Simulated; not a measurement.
# Pt2Cu2Ca2S4, r2SCAN +U: a self-consistent calculation at fixed positions

Program: an electronic-structure code (development build), plane waves with its own PAW datasets. The cell is a known structure type with other elements put in, at an estimated volume. It was generated, and needn't be a real material.

## Input

Lengths are in Å, energies in eV and positions fractional. Keys for the starting density, mixing and convergence are left out.

```yaml
crystal:
  lattice:
    - [3.83253321, 0.0, 0.0]
    - [1.9162671, -8.09974757, 0.0]
    - [0.0, 0.0, -5.97124179]
  atoms:
    - { symbol: Pt, position: [0.233, 0.64, 0.75] }
    - { symbol: Pt, position: [0.873, 0.36, 0.25] }
    - { symbol: Cu, position: [0.506, 0.092, 0.751] }
    - { symbol: Cu, position: [0.598, 0.908, 0.251] }
    - { symbol: Ca, position: [0.282, 0.54, 0.133] }
    - { symbol: Ca, position: [0.822, 0.46, 0.633] }
    - { symbol: S, position: [0.466, 0.168, 0.35] }
    - { symbol: S, position: [0.634, 0.832, 0.85] }
    - { symbol: S, position: [0.166, 0.768, 0.35] }
    - { symbol: S, position: [0.934, 0.232, 0.85] }
kpoints:
  mp_grid: { grid: [5, 3, 3], shift: [0.5, 0.5, 0.0] }
magnetization:
  spin_polarized: false
scf:
  occupations: { method: fermi_dirac }
  lower_state_search: "off"
hamiltonian:
  pseudopotentials: { kind: paw }
  xc: r2scan
  hubbard:
    projectors: all-electron-ortho-atomic
    sites: [{ species: Cu, l: d, u_eff: 1.55 }]
basis:
  ecutwfc: 500
```

## Result

- Free energy: -45602.1689 eV per cell, -4560.2169 eV per atom (its zero depends on the PAW datasets)
- Energy extrapolated to zero smearing: -45602.0675 eV per cell
- Valence electrons: 118
- k-points at the start of the run: 23
- Spin: not polarised

Electrons near each atom are the smooth valence density's integral over a sphere (radii in Å: Pt 1.40, Cu 1.40, Ca 1.40, S 1.32). The spheres may overlap, only waves up to 11 Å⁻¹ are summed, and the values aren't ionic charges.

| Atom | Electrons |
|---|---|
| Pt 1 | 17.19 |
| Pt 2 | 17.19 |
| Cu 3 | 18.69 |
| Cu 4 | 18.69 |
| Ca 5 | 9.25 |
| Ca 6 | 9.25 |
| S 7 | 5.34 |
| S 8 | 5.34 |
| S 9 | 5.50 |
| S 10 | 5.50 |

Eigenvalues of the Hubbard occupation matrices (for one spin):

- Cu 3 3d: 0.95 0.95 0.96 0.99 0.99
- Cu 4 3d: 0.95 0.95 0.96 0.99 0.99

Long-wave Fourier components of the smooth valence density, as its integral over the cell times exp(-iG·r), in electrons:

| h k l | d, Å | Re | Im |
|---|---|---|---|
| 0 1 0 | 8.100 | -1.74 | 0.00 |
| 0 1 1 | 4.806 | -0.24 | 1.75 |
| 0 1 -1 | 4.806 | 0.24 | 1.75 |
| 0 2 0 | 4.050 | 8.96 | 0.00 |
| 1 0 0 | 3.730 | -17.4 | 5.81 |
| 1 1 0 | 3.730 | -17.4 | 5.81 |
| 0 2 1 | 3.352 | 43.8 | -1.98 |
| 0 2 -1 | 3.352 | -43.8 | -1.98 |
| 1 0 1 | 3.163 | 12.8 | -8.87 |
| 1 0 -1 | 3.163 | -15.5 | 1.16 |
| 1 1 1 | 3.163 | -12.8 | 8.87 |
| 1 1 -1 | 3.163 | 15.5 | -1.16 |
| 1 -1 0 | 3.125 | -46.1 | 15.7 |
| 1 2 0 | 3.125 | -46.1 | 15.7 |

This state isn't known to be the ground state.
